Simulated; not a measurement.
# Ru2Zn6, r2SCAN: a self-consistent calculation at fixed positions

Program: an electronic-structure code (development build), plane waves with its own PAW datasets. The cell is strained, with displaced atoms. It was generated, and needn't be a real material.

## Input

Lengths are in Å, energies in eV and positions fractional. Keys for the starting density, mixing and convergence are left out.

```yaml
crystal:
  lattice:
    - [0.006642, 3.814983, 0.004791]
    - [3.916909, 0.006642, -0.011193]
    - [1.984867, 1.900928, -7.778254]
  atoms:
    - { symbol: Ru, position: [0.141628, 0.136195, 0.757402] }
    - { symbol: Ru, position: [0.87642, 0.874629, 0.227636] }
    - { symbol: Zn, position: [0.502225, 0.019792, 0.994106] }
    - { symbol: Zn, position: [0.009747, 0.504175, 0.00246] }
    - { symbol: Zn, position: [0.751637, 0.263132, 0.494664] }
    - { symbol: Zn, position: [0.27214, 0.709507, 0.470906] }
    - { symbol: Zn, position: [0.645806, 0.640455, 0.744728] }
    - { symbol: Zn, position: [0.351232, 0.375908, 0.25813] }
kpoints:
  mp_grid: { grid: [5, 5, 3], shift: [0.5, 0.5, 0.0] }
magnetization:
  spin_polarized: false
scf:
  occupations: { method: fermi_dirac, width: 0.034 }
  lower_state_search: "off"
hamiltonian:
  pseudopotentials: { kind: paw }
  xc: r2scan
basis:
  ecutwfc: 500
```

## Result

- Free energy: -31736.1874 eV per cell, -3967.0234 eV per atom (its zero depends on the PAW datasets)
- Energy extrapolated to zero smearing: -31736.1779 eV per cell
- Valence electrons: 104
- k-points at the start of the run: 38
- Spin: not polarised

Electrons near each atom are the smooth valence density's integral over a sphere (radii in Å: Ru 1.40, Zn 1.40). The spheres may overlap, only waves up to 11 Å⁻¹ are summed, and the values aren't ionic charges.

| Atom | Electrons |
|---|---|
| Ru 1 | 15.06 |
| Ru 2 | 15.14 |
| Zn 3 | 11.53 |
| Zn 4 | 11.51 |
| Zn 5 | 11.42 |
| Zn 6 | 11.44 |
| Zn 7 | 11.31 |
| Zn 8 | 11.47 |

Long-wave Fourier components of the smooth valence density, as the integral over the cell of the density times exp(-iG·r), in electrons:

| h k l | d, Å | Re | Im |
|---|---|---|---|
| 0 0 1 | 7.775 | 1.97 | -2.04 |
| 0 0 2 | 3.888 | -4.58 | 2.65 |
| 0 1 1 | 3.804 | 9.55 | 1.50 |
| 0 1 0 | 3.793 | -0.15 | -1.07 |
| 1 0 0 | 3.707 | 2.92 | -1.33 |
| 1 0 1 | 3.703 | 3.67 | -1.14 |
| 0 1 2 | 3.134 | -3.19 | -3.10 |
| 0 1 -1 | 3.116 | 1.43 | -0.81 |
| 1 0 -1 | 3.076 | 3.16 | 1.27 |
| 1 0 2 | 3.069 | 2.50 | -1.59 |
| 1 1 1 | 2.738 | 1.53 | -1.82 |
| 1 -1 0 | 2.728 | 2.11 | 2.46 |
| 0 0 3 | 2.592 | -1.53 | -5.03 |
| 1 1 2 | 2.584 | 5.15 | 4.70 |

This state isn't known to be the ground state.
